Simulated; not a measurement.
# CsHgCl3, PBE: a self-consistent calculation at fixed positions

Program: an electronic-structure code (development build), plane waves with its own PAW datasets. The cell is strained, with displaced atoms. It was generated, and needn't be a real material.

## Input

Lengths are in Å, energies in eV and positions fractional. Keys for the starting density, mixing and convergence are left out.

```yaml
crystal:
  lattice:
    - [5.446169, -0.013315, -0.019518]
    - [-0.013315, 5.362786, -0.114089]
    - [-0.019518, -0.114089, 5.450785]
  atoms:
    - { symbol: Cs, position: [0.996012, 0.99804, 0.000918] }
    - { symbol: Hg, position: [0.504305, 0.475977, 0.487601] }
    - { symbol: Cl, position: [0.994815, 0.494612, 0.505529] }
    - { symbol: Cl, position: [0.495012, 0.998056, 0.501629] }
    - { symbol: Cl, position: [0.506853, 0.498304, 0.00871] }
kpoints:
  mp_grid: { grid: [4, 4, 4], shift: [0.0, 0.5, 0.0] }
magnetization:
  spin_polarized: false
scf:
  occupations: { method: fermi_dirac }
  lower_state_search: "off"
hamiltonian:
  pseudopotentials: { kind: paw }
  xc: pbe
basis:
  ecutwfc: 420
```

## Result

- Free energy: -22728.5647 eV per cell, -4545.7129 eV per atom (its zero depends on the PAW datasets)
- Energy extrapolated to zero smearing: -22728.5562 eV per cell
- Valence electrons: 50
- k-points at the start of the run: 32
- Spin: not polarised

Electrons near each atom are the smooth valence density's integral over a sphere (radii in Å: Cs 1.40, Hg 1.40, Cl 1.28). The spheres may overlap, only waves up to 11 Å⁻¹ are summed, and the values aren't ionic charges.

| Atom | Electrons |
|---|---|
| Cs 1 | 6.67 |
| Hg 2 | 18.38 |
| Cl 3 | 6.17 |
| Cl 4 | 6.18 |
| Cl 5 | 6.17 |

Long-wave Fourier components of the smooth valence density, as its integral over the cell times exp(-iG·r), in electrons:

| h k l | d, Å | Re | Im |
|---|---|---|---|
| 0 0 1 | 5.447 | -16.5 | -1.41 |
| 1 0 0 | 5.446 | -16.5 | 0.87 |
| 0 1 0 | 5.359 | -16.3 | -2.65 |
| 0 1 -1 | 3.904 | 14.5 | 1.07 |
| 1 0 -1 | 3.865 | 14.4 | -1.59 |
| 1 0 1 | 3.837 | 14.4 | 1.40 |
| 1 -1 0 | 3.830 | 14.1 | -2.88 |
| 1 1 0 | 3.810 | 14.2 | 1.32 |
| 0 1 1 | 3.742 | 13.8 | 3.51 |
| 1 1 -1 | 3.175 | 1.70 | 0.22 |
| 1 -1 1 | 3.170 | 1.74 | 0.81 |
| 1 -1 -1 | 3.097 | 1.83 | 3.55 |
| 1 1 1 | 3.072 | 1.56 | -2.54 |
| 0 0 2 | 2.724 | 22.7 | 1.15 |

This state isn't known to be the ground state.
